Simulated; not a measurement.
# Sb2Ru2, PBE: a self-consistent calculation at fixed positions

Program: an electronic-structure code (development build), plane waves with its own PAW datasets. The cell is a known structure type with other elements put in, then strained and with its atoms displaced. It was generated, and needn't be a real material.

## Input

Lengths are in Å, energies in eV and positions fractional. Keys for the starting density, mixing and convergence are left out.

```yaml
crystal:
  lattice:
    - [1.814253, 3.561858, 0.042795]
    - [-2.079728, 3.71513, -0.05024]
    - [0.127637, -0.005897, 5.493782]
  atoms:
    - { symbol: Sb, position: [0.263827, 0.394913, 0.232338] }
    - { symbol: Sb, position: [0.649876, 0.651184, 0.711294] }
    - { symbol: Ru, position: [0.068722, 0.940506, 0.002183] }
    - { symbol: Ru, position: [0.006177, 0.971932, 0.496196] }
kpoints:
  mp_grid: { grid: [5, 5, 4], shift: [0.5, 0.5, 0.0] }
magnetization:
  spin_polarized: false
scf:
  occupations: { method: fermi_dirac }
  lower_state_search: "off"
hamiltonian:
  pseudopotentials: { kind: paw }
  xc: pbe
basis:
  ecutwfc: 420
```

## Result

- Free energy: -24725.2329 eV per cell, -6181.3082 eV per atom (its zero depends on the PAW datasets)
- Energy extrapolated to zero smearing: -24725.1728 eV per cell
- Valence electrons: 62
- k-points at the start of the run: 51
- Spin: not polarised

Electrons near each atom are the smooth valence density's integral over a sphere (radii in Å: Sb 1.40, Ru 1.40). The spheres may overlap, only waves up to 11 Å⁻¹ are summed, and the values aren't ionic charges.

| Atom | Electrons |
|---|---|
| Sb 1 | 13.36 |
| Sb 2 | 13.36 |
| Ru 3 | 15.38 |
| Ru 4 | 15.44 |

Long-wave Fourier components of the smooth valence density, as its integral over the cell times exp(-iG·r), in electrons:

| h k l | d, Å | Re | Im |
|---|---|---|---|
| 0 0 1 | 5.489 | -1.62 | -0.79 |
| 1 1 0 | 3.631 | 13.7 | -0.22 |
| 0 1 0 | 3.537 | 7.46 | 8.07 |
| 1 0 0 | 3.321 | 13.6 | -6.72 |
| 0 1 -1 | 3.033 | 12.3 | -2.08 |
| 1 1 1 | 3.029 | 15.9 | 2.66 |
| 1 1 -1 | 3.027 | -15.4 | -0.76 |
| 0 1 1 | 2.917 | -12.0 | 1.09 |
| 1 0 1 | 2.894 | -15.0 | -10.7 |
| 1 0 -1 | 2.792 | 15.0 | -1.62 |
| 0 0 2 | 2.745 | 2.50 | -5.51 |
| 0 1 -2 | 2.214 | 19.8 | -0.16 |
| 1 1 2 | 2.190 | 16.8 | 2.53 |
| 1 1 -2 | 2.189 | 20.2 | -1.22 |

This state isn't known to be the ground state.
